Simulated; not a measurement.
# I4Nb4Se4, r2SCAN: a self-consistent calculation at fixed positions

Program: an electronic-structure code (development build), plane waves with its own PAW datasets. The cell is strained, with displaced atoms. It was generated, and needn't be a real material.

## Input

Lengths are in Å, energies in eV and positions fractional. Keys for the starting density, mixing and convergence are left out.

```yaml
crystal:
  lattice:
    - [-0.007558, 5.553533, 5.457424]
    - [5.253558, 0.051058, 5.398808]
    - [5.184868, 5.426227, 0.119748]
  atoms:
    - { symbol: I, position: [0.137559, 0.120807, 0.138355] }
    - { symbol: I, position: [0.628974, 0.102714, 0.130695] }
    - { symbol: I, position: [0.123676, 0.13443, 0.605576] }
    - { symbol: I, position: [0.106948, 0.639632, 0.151018] }
    - { symbol: Nb, position: [0.39112, 0.385674, 0.403908] }
    - { symbol: Nb, position: [0.817117, 0.405286, 0.377351] }
    - { symbol: Nb, position: [0.381875, 0.391136, 0.810122] }
    - { symbol: Nb, position: [0.4133, 0.759197, 0.407429] }
    - { symbol: Se, position: [0.661224, 0.614968, 0.618065] }
    - { symbol: Se, position: [0.097625, 0.627871, 0.658528] }
    - { symbol: Se, position: [0.646466, 0.634379, 0.108102] }
    - { symbol: Se, position: [0.620436, 0.107861, 0.632151] }
kpoints:
  mp_grid: { grid: [3, 3, 3], shift: [0.5, 0.0, 0.0] }
magnetization:
  spin_polarized: false
scf:
  occupations: { method: fermi_dirac }
  lower_state_search: "off"
hamiltonian:
  pseudopotentials: { kind: paw }
  xc: r2scan
basis:
  ecutwfc: 500
```

## Result

- Free energy: -70288.2478 eV per cell, -5857.3540 eV per atom (its zero depends on the PAW datasets)
- Energy extrapolated to zero smearing: -70288.1753 eV per cell
- Valence electrons: 184
- k-points at the start of the run: 14
- Spin: not polarised

Electrons near each atom are the smooth valence density's integral over a sphere (radii in Å: I 1.40, Nb 1.40, Se 1.40). The spheres may overlap, only waves up to 11 Å⁻¹ are summed, and the values aren't ionic charges.

| Atom | Electrons |
|---|---|
| I 1 | 15.24 |
| I 2 | 15.18 |
| I 3 | 15.19 |
| I 4 | 15.18 |
| Nb 5 | 11.32 |
| Nb 6 | 11.49 |
| Nb 7 | 11.39 |
| Nb 8 | 11.57 |
| Se 9 | 15.21 |
| Se 10 | 15.27 |
| Se 11 | 15.41 |
| Se 12 | 15.24 |

Long-wave Fourier components of the smooth valence density, as its integral over the cell times exp(-iG·r), in electrons:

| h k l | d, Å | Re | Im |
|---|---|---|---|
| 1 0 0 | 6.247 | -15.0 | -4.63 |
| 1 1 1 | 6.237 | -23.7 | 8.36 |
| 0 1 0 | 6.163 | -21.4 | -6.24 |
| 0 0 1 | 6.056 | -22.2 | -10.9 |
| 1 0 1 | 5.462 | 8.93 | 0.29 |
| 1 1 0 | 5.366 | -2.46 | 1.21 |
| 0 1 1 | 5.222 | 13.0 | 1.26 |
| 2 1 1 | 3.893 | 2.59 | 5.86 |
| 1 -1 0 | 3.802 | 4.99 | -4.03 |
| 0 1 -1 | 3.766 | 4.49 | 4.28 |
| 1 2 1 | 3.765 | 4.93 | -0.26 |
| 1 1 2 | 3.747 | 2.61 | -3.80 |
| 1 0 -1 | 3.720 | 1.83 | 1.41 |
| 2 0 1 | 3.314 | 2.41 | -8.75 |

This state isn't known to be the ground state.
